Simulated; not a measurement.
# B2O6Li2Cd2, r2SCAN: a self-consistent calculation at fixed positions

Program: an electronic-structure code (development build), plane waves with its own PAW datasets. The cell is strained, with displaced atoms. It was generated, and needn't be a real material.

## Input

Lengths are in Å, energies in eV and positions fractional. Keys for the starting density, mixing and convergence are left out.

```yaml
crystal:
  lattice:
    - [2.014629, 4.071105, 2.628594]
    - [6.156736, 0.00646, 0.022583]
    - [-0.052501, 0.129958, -5.241302]
  atoms:
    - { symbol: B, position: [0.192114, 0.739627, 0.936374] }
    - { symbol: B, position: [0.812722, 0.262922, 0.078511] }
    - { symbol: O, position: [0.371772, 0.820562, 0.849423] }
    - { symbol: O, position: [0.622113, 0.181278, 0.140275] }
    - { symbol: O, position: [0.256225, 0.698694, 0.216962] }
    - { symbol: O, position: [0.733575, 0.29684, 0.783675] }
    - { symbol: Li, position: [0.436377, 0.333022, 0.368031] }
    - { symbol: Li, position: [0.564786, 0.666932, 0.628308] }
    - { symbol: Cd, position: [0.145054, 0.244533, 0.738001] }
    - { symbol: Cd, position: [0.835485, 0.764631, 0.262653] }
    - { symbol: O, position: [0.039674, 0.318811, 0.280627] }
    - { symbol: O, position: [0.954774, 0.680723, 0.712177] }
kpoints:
  mp_grid: { grid: [4, 3, 4], shift: [0.5, 0.5, 0.0] }
magnetization:
  spin_polarized: false
scf:
  occupations: { method: gaussian, width: 0.0509 }
  lower_state_search: "off"
hamiltonian:
  pseudopotentials: { kind: paw }
  xc: r2scan
basis:
  ecutwfc: 500
```

## Result

- Free energy: -20681.0904 eV per cell, -1723.4242 eV per atom (its zero depends on the PAW datasets)
- Energy extrapolated to zero smearing: -20681.0904 eV per cell
- Valence electrons: 88
- k-points at the start of the run: 24
- Spin: not polarised

Electrons near each atom are the smooth valence density's integral over a sphere (radii in Å: B 1.15, O 0.95, Li 1.40, Cd 1.40). The spheres may overlap, only waves up to 11 Å⁻¹ are summed, and the values aren't ionic charges.

| Atom | Electrons |
|---|---|
| B 1 | 5.02 |
| B 2 | 5.31 |
| O 3 | 5.82 |
| O 4 | 5.85 |
| O 5 | 5.93 |
| O 6 | 5.89 |
| Li 7 | 3.72 |
| Li 8 | 3.75 |
| Cd 9 | 18.70 |
| Cd 10 | 18.72 |
| O 11 | 5.94 |
| O 12 | 5.88 |

Long-wave Fourier components of the smooth valence density, as its integral over the cell times exp(-iG·r), in electrons:

| h k l | d, Å | Re | Im |
|---|---|---|---|
| 0 1 0 | 5.545 | -3.95 | -0.16 |
| 0 0 1 | 4.476 | 4.22 | 0.00 |
| 1 0 -1 | 4.378 | -23.9 | -1.35 |
| 1 1 0 | 4.338 | -14.5 | -0.49 |
| 1 0 0 | 4.133 | 17.0 | 1.12 |
| 1 1 -1 | 3.948 | -14.1 | -0.41 |
| 0 1 1 | 3.921 | 23.8 | -1.11 |
| 0 1 -1 | 3.165 | -14.2 | 0.04 |
| 1 -1 -1 | 3.082 | -7.38 | 0.99 |
| 1 2 0 | 2.977 | -15.3 | -0.33 |
| 1 -1 0 | 2.784 | 5.19 | 1.64 |
| 0 2 0 | 2.772 | -47.3 | 1.33 |
| 1 2 -1 | 2.661 | 9.16 | -0.47 |
| 1 1 1 | 2.654 | 26.4 | 0.74 |

This state isn't known to be the ground state.
